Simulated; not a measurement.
# Au2, PBE: a self-consistent calculation at fixed positions

Program: an electronic-structure code (development build), plane waves with its own PAW datasets. The system is an isolated atom, molecule or cluster in a periodic box.

## Input

Lengths are in Å, energies in eV and positions fractional. Keys for the starting density, mixing and convergence are left out.

```yaml
crystal:
  lattice:
    - [11.371177, 0.0, 0.0]
    - [0.0, 10.723455, 0.0]
    - [0.0, 0.0, 8.856637]
  atoms:
    - { symbol: Au, position: [0.566539, 0.984181, 0.812353] }
    - { symbol: Au, position: [0.827882, 0.10999, 0.60013] }
kpoints:
  mp_grid: { grid: [1, 1, 1], shift: [0.0, 0.0, 0.0] }
magnetization:
  spin_polarized: false
scf:
  occupations: { method: fermi_dirac }
  lower_state_search: "off"
hamiltonian:
  pseudopotentials: { kind: paw }
  xc: pbe
basis:
  ecutwfc: 420
```

## Result

- Free energy: -26293.1553 eV per cell, -13146.5776 eV per atom (its zero depends on the PAW datasets)
- Energy extrapolated to zero smearing: -26293.1367 eV per cell
- Valence electrons: 38
- k-points at the start of the run: 1
- Spin: not polarised

Electrons near each atom are the smooth valence density's integral over a sphere (radii in Å: Au 1.40). The spheres may overlap, only waves up to 11 Å⁻¹ are summed, and the values aren't ionic charges.

| Atom | Electrons |
|---|---|
| Au 1 | 17.53 |
| Au 2 | 17.53 |

Long-wave Fourier components of the smooth valence density, as its integral over the cell times exp(-iG·r), in electrons:

| h k l | d, Å | Re | Im |
|---|---|---|---|
| 1 0 0 | 11.371 | -8.14 | 23.6 |
| 0 1 0 | 10.723 | 32.2 | -9.80 |
| 0 0 1 | 8.857 | -7.63 | 27.1 |
| 1 1 0 | 7.802 | -0.44 | 12.3 |
| 1 -1 0 | 7.802 | -18.8 | 25.9 |
| 1 0 1 | 6.987 | -27.9 | -19.4 |
| 1 0 -1 | 6.987 | 2.99 | 0.17 |
| 0 1 1 | 6.829 | 0.69 | 33.0 |
| 0 1 -1 | 6.829 | -9.07 | -14.1 |
| 1 1 1 | 5.854 | -26.9 | -8.64 |
| 1 1 -1 | 5.854 | -9.74 | 2.37 |
| 1 -1 1 | 5.854 | -19.9 | -25.2 |
| 1 -1 -1 | 5.854 | 14.4 | 5.29 |
| 2 0 0 | 5.686 | 1.74 | 1.36 |

This state isn't known to be the ground state.
